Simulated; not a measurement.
# Sm8Ga4La, r2SCAN: a self-consistent calculation at fixed positions

Program: an electronic-structure code (development build), plane waves with its own PAW datasets. The cell is a crystal's, with a point defect. It was generated, and needn't be a real material.

## Input

Lengths are in Å, energies in eV and positions fractional. Keys for the starting density, mixing and convergence are left out.

```yaml
crystal:
  lattice:
    - [-0.106102, 0.067056, 5.151125]
    - [6.189531, -6.010417, 2.372107]
    - [6.20464, 5.919423, -2.621441]
  atoms:
    - { symbol: Sm, position: [0.40071, 0.706933, 0.541832] }
    - { symbol: Sm, position: [0.159293, 0.454167, 0.743076] }
    - { symbol: Sm, position: [0.664595, 0.266654, 0.480005] }
    - { symbol: Sm, position: [0.840189, 0.540834, 0.277317] }
    - { symbol: Sm, position: [0.445518, 0.038548, 0.937555] }
    - { symbol: Ga, position: [0.217298, 0.102456, 0.624232] }
    - { symbol: Ga, position: [0.406506, 0.371651, 0.138768] }
    - { symbol: Ga, position: [0.764427, 0.860945, 0.362678] }
    - { symbol: Ga, position: [0.635436, 0.658899, 0.846518] }
    - { symbol: La, position: [0.103199, 0.092709, 0.284797] }
    - { symbol: Sm, position: [0.184295, 0.724037, 0.059235] }
    - { symbol: Sm, position: [0.810255, 0.922394, 0.71273] }
    - { symbol: Sm, position: [0.83906, 0.292151, 0.943489] }
kpoints:
  mp_grid: { grid: [4, 2, 2], shift: [0.5, 0.0, 0.5] }
magnetization:
  spin_polarized: false
scf:
  occupations: { method: fermi_dirac, width: 0.0415 }
  lower_state_search: standard
hamiltonian:
  pseudopotentials: { kind: paw }
  xc: r2scan
basis:
  ecutwfc: 500
```

## Result

- Free energy: -87453.7345 eV per cell, -6727.2103 eV per atom (its zero depends on the PAW datasets)
- Energy extrapolated to zero smearing: -87453.6329 eV per cell
- Valence electrons: 191
- k-points at the start of the run: 8
- Spin: not polarised

Electrons near each atom are the smooth valence density's integral over a sphere (radii in Å: Sm 1.40, Ga 1.40, La 1.40). The spheres may overlap, only waves up to 11 Å⁻¹ are summed, and the values aren't ionic charges.

| Atom | Electrons |
|---|---|
| Sm 1 | 13.76 |
| Sm 2 | 13.68 |
| Sm 3 | 13.75 |
| Sm 4 | 13.72 |
| Sm 5 | 13.77 |
| Ga 6 | 12.22 |
| Ga 7 | 12.06 |
| Ga 8 | 11.96 |
| Ga 9 | 12.12 |
| La 10 | 8.23 |
| Sm 11 | 13.69 |
| Sm 12 | 13.79 |
| Sm 13 | 13.78 |

Long-wave Fourier components of the smooth valence density, as its integral over the cell times exp(-iG·r), in electrons:

| h k l | d, Å | Re | Im |
|---|---|---|---|
| 0 1 0 | 8.677 | -2.10 | 1.04 |
| 0 0 1 | 8.556 | 1.79 | 12.4 |
| 0 1 1 | 6.193 | -11.3 | 6.79 |
| 0 1 -1 | 5.997 | -9.76 | -14.0 |
| 1 0 -1 | 4.822 | -7.21 | -4.81 |
| 1 0 0 | 4.774 | -6.40 | 7.90 |
| 1 1 -1 | 4.686 | -9.04 | 11.4 |
| 1 1 0 | 4.686 | -4.06 | -2.86 |
| 0 2 0 | 4.339 | -6.89 | -1.37 |
| 0 0 2 | 4.278 | 0.67 | 4.67 |
| 0 2 1 | 3.921 | 8.84 | 8.59 |
| 0 1 2 | 3.887 | 6.11 | -4.35 |
| 1 -1 -1 | 3.862 | 7.74 | -7.31 |
| 0 2 -1 | 3.820 | -4.01 | -4.81 |

This state isn't known to be the ground state.
